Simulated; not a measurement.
# Ga4Sr4Sn4, r2SCAN: a self-consistent calculation at fixed positions

Program: an electronic-structure code (development build), plane waves with its own PAW datasets. The cell matches entry 1539879 of the Crystallography Open Database, at 0.988 times its volume per atom.

## Input

Lengths are in Å, energies in eV and positions fractional. Keys for the starting density, mixing and convergence are left out.

```yaml
crystal:
  lattice:
    - [4.53374353, 0.0, 0.0]
    - [-2.26687176, 3.92633942, 0.0]
    - [0.0, 0.0, 18.58914526]
  atoms:
    - { symbol: Ga, position: [0.3333, 0.6667, 0.1617] }
    - { symbol: Ga, position: [0.6666, 0.3333, 0.6617] }
    - { symbol: Ga, position: [0.3333, 0.6667, 0.3383] }
    - { symbol: Ga, position: [0.6667, 0.3334, 0.8383] }
    - { symbol: Sr, position: [0.0, 0.0, 0.0] }
    - { symbol: Sr, position: [0.0, 0.0, 0.5] }
    - { symbol: Sn, position: [0.3333, 0.6667, 0.6162] }
    - { symbol: Sn, position: [0.6666, 0.3333, 0.1162] }
    - { symbol: Sn, position: [0.3333, 0.6667, 0.8838] }
    - { symbol: Sn, position: [0.6667, 0.3334, 0.3838] }
    - { symbol: Sr, position: [0.0, 0.0, 0.25] }
    - { symbol: Sr, position: [0.0, 0.0, 0.75] }
kpoints:
  mp_grid: { grid: [5, 5, 1], shift: [0.0, 0.0, 0.0] }
magnetization:
  spin_polarized: false
scf:
  occupations: { method: fermi_dirac }
  lower_state_search: "off"
hamiltonian:
  pseudopotentials: { kind: paw }
  xc: r2scan
basis:
  ecutwfc: 500
```

## Result

- Free energy: -53543.5985 eV per cell, -4461.9665 eV per atom (its zero depends on the PAW datasets)
- Energy extrapolated to zero smearing: -53543.5597 eV per cell
- Valence electrons: 148
- k-points at the start of the run: 9
- Spin: not polarised

Electrons near each atom are the smooth valence density's integral over a sphere (radii in Å: Ga 1.40, Sr 1.40, Sn 1.40). The spheres may overlap, only waves up to 11 Å⁻¹ are summed, and the values aren't ionic charges.

| Atom | Electrons |
|---|---|
| Ga 1 | 12.01 |
| Ga 2 | 12.01 |
| Ga 3 | 12.01 |
| Ga 4 | 12.01 |
| Sr 5 | 7.99 |
| Sr 6 | 7.99 |
| Sn 7 | 12.37 |
| Sn 8 | 12.37 |
| Sn 9 | 12.37 |
| Sn 10 | 12.37 |
| Sr 11 | 8.14 |
| Sr 12 | 8.14 |

Long-wave Fourier components of the smooth valence density, as its integral over the cell times exp(-iG·r), in electrons:

| h k l | d, Å | Re | Im |
|---|---|---|---|
| 0 0 2 | 9.295 | -16.4 | 0.00 |
| 0 0 4 | 4.647 | -41.5 | 0.00 |
| 0 1 0 | 3.926 | -16.8 | 0.01 |
| 1 0 0 | 3.926 | -16.8 | -0.01 |
| 1 -1 0 | 3.926 | -16.8 | -0.01 |
| 0 1 1 | 3.842 | 7.43 | 0.00 |
| 0 1 -1 | 3.842 | -7.43 | 0.00 |
| 1 0 1 | 3.842 | -7.43 | 0.00 |
| 1 0 -1 | 3.842 | 7.43 | 0.00 |
| 1 -1 1 | 3.842 | 7.43 | 0.00 |
| 1 -1 -1 | 3.842 | -7.43 | 0.00 |
| 0 1 2 | 3.617 | 6.70 | -0.01 |
| 0 1 -2 | 3.617 | 6.71 | 0.01 |
| 1 0 2 | 3.617 | 6.70 | 0.01 |

This state isn't known to be the ground state.
